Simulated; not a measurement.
# Ba2B2O5Mg, a composed functional: a self-consistent calculation at fixed positions

Program: an electronic-structure code (development build), plane waves with its own PAW datasets. The cell is a crystal's, with a point defect. It was generated, and needn't be a real material.

## Input

Lengths are in Å, energies in eV and positions fractional. Keys for the starting density, mixing and convergence are left out.

```yaml
crystal:
  lattice:
    - [2.693021, 4.606553, -0.022471]
    - [-2.629266, 4.569744, 0.050318]
    - [-0.096271, -3.042196, 5.563961]
  atoms:
    - { symbol: Ba, position: [0.227976, 0.220885, 0.673015] }
    - { symbol: Ba, position: [0.779606, 0.776041, 0.331705] }
    - { symbol: B, position: [0.405656, 0.4076, 0.229132] }
    - { symbol: B, position: [0.59747, 0.593498, 0.776529] }
    - { symbol: O, position: [0.261063, 0.26875, 0.227556] }
    - { symbol: O, position: [0.709821, 0.261288, 0.227959] }
    - { symbol: O, position: [0.738686, 0.29127, 0.768119] }
    - { symbol: O, position: [0.298708, 0.730759, 0.769128] }
    - { symbol: O, position: [0.741387, 0.743987, 0.775761] }
    - { symbol: Mg, position: [0.998204, 0.997986, 0.001188] }
kpoints:
  mp_grid: { grid: [4, 4, 3], shift: [0.0, 0.5, 0.0] }
magnetization:
  spin_polarized: false
scf:
  occupations: { method: gaussian, width: 0.013 }
  lower_state_search: "off"
hamiltonian:
  pseudopotentials: { kind: paw }
  xc:
    exchange: { pbe: { weight: 1.0, kappa: 0.467, mu: 0.2599 } }
    correlation: lyp
total_charge: 1
basis:
  ecutwfc: 420
```

## Result

- Free energy: -17035.2695 eV per cell, -1703.5270 eV per atom (its zero depends on the PAW datasets)
- Energy extrapolated to zero smearing: -17035.2693 eV per cell
- Valence electrons: 65
- k-points at the start of the run: 24
- Spin: not polarised

Electrons near each atom are the smooth valence density's integral over a sphere (radii in Å: Ba 1.40, B 1.15, O 0.95, Mg 1.40). The spheres may overlap, only waves up to 11 Å⁻¹ are summed, and the values aren't ionic charges.

| Atom | Electrons |
|---|---|
| Ba 1 | 7.38 |
| Ba 2 | 7.35 |
| B 3 | 4.47 |
| B 4 | 5.50 |
| O 5 | 5.88 |
| O 6 | 5.79 |
| O 7 | 5.87 |
| O 8 | 5.85 |
| O 9 | 5.88 |
| Mg 10 | 9.22 |

Long-wave Fourier components of the smooth valence density, as its integral over the cell times exp(-iG·r), in electrons:

| h k l | d, Å | Re | Im |
|---|---|---|---|
| 0 0 1 | 5.572 | 6.46 | 5.85 |
| 0 1 0 | 4.443 | 3.75 | -5.07 |
| 1 0 0 | 4.439 | 2.97 | 5.56 |
| 1 1 -1 | 4.417 | 2.78 | -4.99 |
| 1 0 -1 | 4.086 | 4.42 | 1.61 |
| 1 1 0 | 4.032 | 4.38 | -0.16 |
| 0 1 -1 | 3.969 | 14.5 | 0.48 |
| 0 1 1 | 3.127 | -2.87 | -1.37 |
| 1 1 -2 | 3.080 | 5.79 | 0.04 |
| 1 0 1 | 3.071 | 5.79 | 0.15 |
| 0 0 2 | 2.786 | -19.3 | 1.08 |
| 1 0 -2 | 2.737 | 17.5 | -3.78 |
| 1 1 1 | 2.710 | 16.7 | 4.01 |
| 2 1 -1 | 2.668 | 2.36 | 0.82 |

This state isn't known to be the ground state.
